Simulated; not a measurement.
# TiKS2, PBE with spin-orbit coupling: a self-consistent calculation at fixed positions

Program: an electronic-structure code (development build), plane waves with its own PAW datasets. The cell is a known structure type with other elements put in, then strained and with its atoms displaced. It was generated, and needn't be a real material.

## Input

Lengths are in Å, energies in eV and positions fractional. Keys for the starting density, mixing and convergence are left out.

```yaml
crystal:
  lattice:
    - [1.81806, 3.147656, 0.000454]
    - [-1.816411, 3.146704, -0.001799]
    - [-1.812505, 1.047044, 7.186211]
  atoms:
    - { symbol: Ti, position: [0.971809, 0.04196, 0.98567], spin: 1, spin_axis: [-0.64076, 0.63338, -0.43389] }
    - { symbol: K, position: [0.46731, 0.065523, 0.500671] }
    - { symbol: S, position: [0.267933, 0.525565, 0.75431] }
    - { symbol: S, position: [0.719108, 0.50631, 0.210873] }
kpoints:
  mp_grid: { grid: [6, 6, 3], shift: [0.0, 0.5, 0.0] }
magnetization:
  noncollinear: true
  spin_orbit: true
scf:
  occupations: { method: fermi_dirac, width: 0.0108 }
hamiltonian:
  pseudopotentials: { kind: paw_fr }
  xc: pbe
basis:
  ecutwfc: 420
```

## Result

- Free energy: -5846.0885 eV per cell, -1461.5221 eV per atom (its zero depends on the PAW datasets)
- Energy extrapolated to zero smearing: -5846.0880 eV per cell
- Valence electrons: 33
- k-points at the start of the run: 108
- Spin: spinor wavefunctions
- Total spin moment of the cell: about (-0.6, 0.6, -0.4) μB

Electrons near each atom are the smooth valence density's integral over a sphere (radii in Å: Ti 1.40, K 1.40, S 1.32). The spheres may overlap, only waves up to 11 Å⁻¹ are summed, and the values aren't ionic charges. The spin moments are the program's own, under a smooth weight round each atom that overlaps its neighbours', so an atom can show some of a neighbour's spin and they needn't add up to the total.

| Atom | Electrons | Spin moment (x, y, z), μB |
|---|---|---|
| Ti 1 | 10.57 | -0.44, 0.43, -0.30 |
| K 2 | 8.02 | 0.00, 0.00, 0.00 |
| S 3 | 5.37 | 0.01, -0.01, 0.00 |
| S 4 | 5.33 | 0.00, 0.00, 0.00 |

Long-wave Fourier components of the smooth valence density, as its integral over the cell times exp(-iG·r), in electrons:

| h k l | d, Å | Re | Im |
|---|---|---|---|
| 0 0 1 | 7.188 | 4.22 | 1.16 |
| 0 0 2 | 3.594 | 7.26 | -0.06 |
| 1 0 0 | 3.115 | 1.30 | 0.20 |
| 1 1 0 | 3.114 | 3.48 | 0.37 |
| 0 1 1 | 3.113 | 1.39 | 0.80 |
| 0 1 0 | 3.022 | 6.33 | -3.42 |
| 1 0 -1 | 3.021 | 6.85 | 2.09 |
| 1 1 1 | 3.021 | 7.21 | -1.30 |
| 1 0 1 | 2.720 | 15.1 | 3.31 |
| 1 1 -1 | 2.718 | 15.4 | -2.84 |
| 0 1 2 | 2.716 | 14.9 | -1.93 |
| 0 1 -1 | 2.543 | 1.70 | -0.43 |
| 1 1 2 | 2.542 | 0.35 | 1.19 |
| 1 0 -2 | 2.542 | 1.67 | -0.81 |

This state isn't known to be the ground state.
